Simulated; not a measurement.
# ZnCa2N2, BLYP: a self-consistent calculation at fixed positions

Program: an electronic-structure code (development build), plane waves with its own PAW datasets. The cell is strained, with displaced atoms. It was generated, and needn't be a real material.

## Input

Lengths are in Å, energies in eV and positions fractional. Keys for the starting density, mixing and convergence are left out.

```yaml
crystal:
  lattice:
    - [-0.055363, 3.608184, 0.073679]
    - [3.519856, -0.055363, -0.035786]
    - [1.795452, 1.646279, -6.363951]
  atoms:
    - { symbol: Zn, position: [0.983444, 0.990804, 0.005356] }
    - { symbol: Ca, position: [0.336779, 0.340597, 0.334475] }
    - { symbol: Ca, position: [0.658581, 0.66002, 0.671385] }
    - { symbol: "N", position: [0.133935, 0.163649, 0.709891] }
    - { symbol: "N", position: [0.861803, 0.862814, 0.290485] }
kpoints:
  mp_grid: { grid: [5, 5, 3], shift: [0.0, 0.0, 0.5] }
magnetization:
  spin_polarized: false
scf:
  occupations: { method: fermi_dirac }
  lower_state_search: "off"
hamiltonian:
  pseudopotentials: { kind: paw }
  xc: blyp
basis:
  ecutwfc: 420
```

## Result

- Free energy: -7748.6373 eV per cell, -1549.7275 eV per atom (its zero depends on the PAW datasets)
- Energy extrapolated to zero smearing: -7748.6365 eV per cell
- Valence electrons: 42
- k-points at the start of the run: 38
- Spin: not polarised

Electrons near each atom are the smooth valence density's integral over a sphere (radii in Å: Zn 1.40, Ca 1.40, N 1.02). The spheres may overlap, only waves up to 11 Å⁻¹ are summed, and the values aren't ionic charges.

| Atom | Electrons |
|---|---|
| Zn 1 | 11.91 |
| Ca 2 | 8.62 |
| Ca 3 | 8.62 |
| N 4 | 4.81 |
| N 5 | 4.85 |

Long-wave Fourier components of the smooth valence density, as the integral over the cell of the density times exp(-iG·r), in electrons:

| h k l | d, Å | Re | Im |
|---|---|---|---|
| 0 0 1 | 6.378 | 0.09 | -0.20 |
| 1 0 0 | 3.506 | 7.56 | 0.92 |
| 1 0 1 | 3.433 | 7.47 | 0.71 |
| 0 1 1 | 3.408 | 8.09 | -0.08 |
| 0 1 0 | 3.375 | 6.82 | 0.15 |
| 0 0 2 | 3.189 | -4.31 | -0.34 |
| 1 0 -1 | 2.806 | 12.7 | 1.38 |
| 0 1 2 | 2.736 | 12.6 | 0.02 |
| 1 0 2 | 2.696 | 12.2 | -0.01 |
| 0 1 -1 | 2.686 | 12.3 | 1.37 |
| 1 -1 0 | 2.557 | 23.3 | 1.09 |
| 1 1 1 | 2.480 | 22.5 | 0.49 |
| 1 -1 -1 | 2.409 | 1.78 | 0.34 |
| 1 -1 1 | 2.339 | 1.00 | -0.09 |

This state isn't known to be the ground state.
